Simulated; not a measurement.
# H4S2, r2SCAN: a self-consistent calculation at fixed positions

Program: an electronic-structure code (development build), plane waves with its own PAW datasets. The cell is a known structure type with other elements put in, at an estimated volume, with no exact symmetry. It was generated, and needn't be a real material.

## Input

Lengths are in Å, energies in eV and positions fractional. Keys for the starting density, mixing and convergence are left out.

```yaml
crystal:
  lattice:
    - [-2.9715002, 6.10662722, 3.05246108]
    - [2.77454048, -0.03602242, 2.92754621]
    - [2.81301798, 3.01132247, -0.07449993]
  atoms:
    - { symbol: H, position: [0.131847, 0.442779, 0.261903] }
    - { symbol: H, position: [0.643633, 0.895024, 0.276412] }
    - { symbol: H, position: [0.351249, 0.155673, 0.820977] }
    - { symbol: H, position: [0.869815, 0.666109, 0.76703] }
    - { symbol: S, position: [0.964144, 0.993322, 0.031224] }
    - { symbol: S, position: [0.504834, 0.505719, 0.98146] }
kpoints:
  mp_grid: { grid: [3, 5, 5], shift: [0.5, 0.5, 0.0] }
magnetization:
  spin_polarized: false
scf:
  occupations: { method: fermi_dirac, width: 0.0295 }
  lower_state_search: "off"
hamiltonian:
  pseudopotentials: { kind: paw }
  xc: r2scan
basis:
  ecutwfc: 500
```

## Result

- Free energy: -1865.7079 eV per cell, -310.9513 eV per atom (its zero depends on the PAW datasets)
- Energy extrapolated to zero smearing: -1865.7068 eV per cell
- Valence electrons: 16
- k-points at the start of the run: 38
- Spin: not polarised

Electrons near each atom are the smooth valence density's integral over a sphere (radii in Å: H 0.66, S 1.32). The spheres may overlap, only waves up to 11 Å⁻¹ are summed, and the values aren't ionic charges.

| Atom | Electrons |
|---|---|
| H 1 | 0.36 |
| H 2 | 0.37 |
| H 3 | 0.37 |
| H 4 | 0.37 |
| S 5 | 4.80 |
| S 6 | 4.79 |

Long-wave Fourier components of the smooth valence density, as the integral over the cell of the density times exp(-iG·r), in electrons:

| h k l | d, Å | Re | Im |
|---|---|---|---|
| 1 0 0 | 6.974 | -0.03 | 1.27 |
| 1 0 1 | 3.638 | -0.04 | -0.38 |
| 0 1 0 | 3.561 | -0.06 | 0.45 |
| 2 0 0 | 3.487 | 5.56 | 1.21 |
| 0 0 1 | 3.448 | 6.22 | -0.28 |
| 0 1 1 | 3.400 | 0.12 | -0.83 |
| 1 -1 0 | 3.386 | 6.06 | 0.56 |
| 1 1 1 | 3.331 | 5.93 | 0.39 |
| 2 0 1 | 3.041 | 3.04 | 1.29 |
| 1 1 0 | 2.994 | 2.95 | 1.10 |
| 1 -1 -1 | 2.840 | 2.66 | -0.30 |
| 1 0 -1 | 2.734 | -0.23 | 0.94 |
| 2 1 1 | 2.723 | -0.09 | 0.58 |
| 2 -1 0 | 2.704 | -0.33 | 0.92 |

This state isn't known to be the ground state.
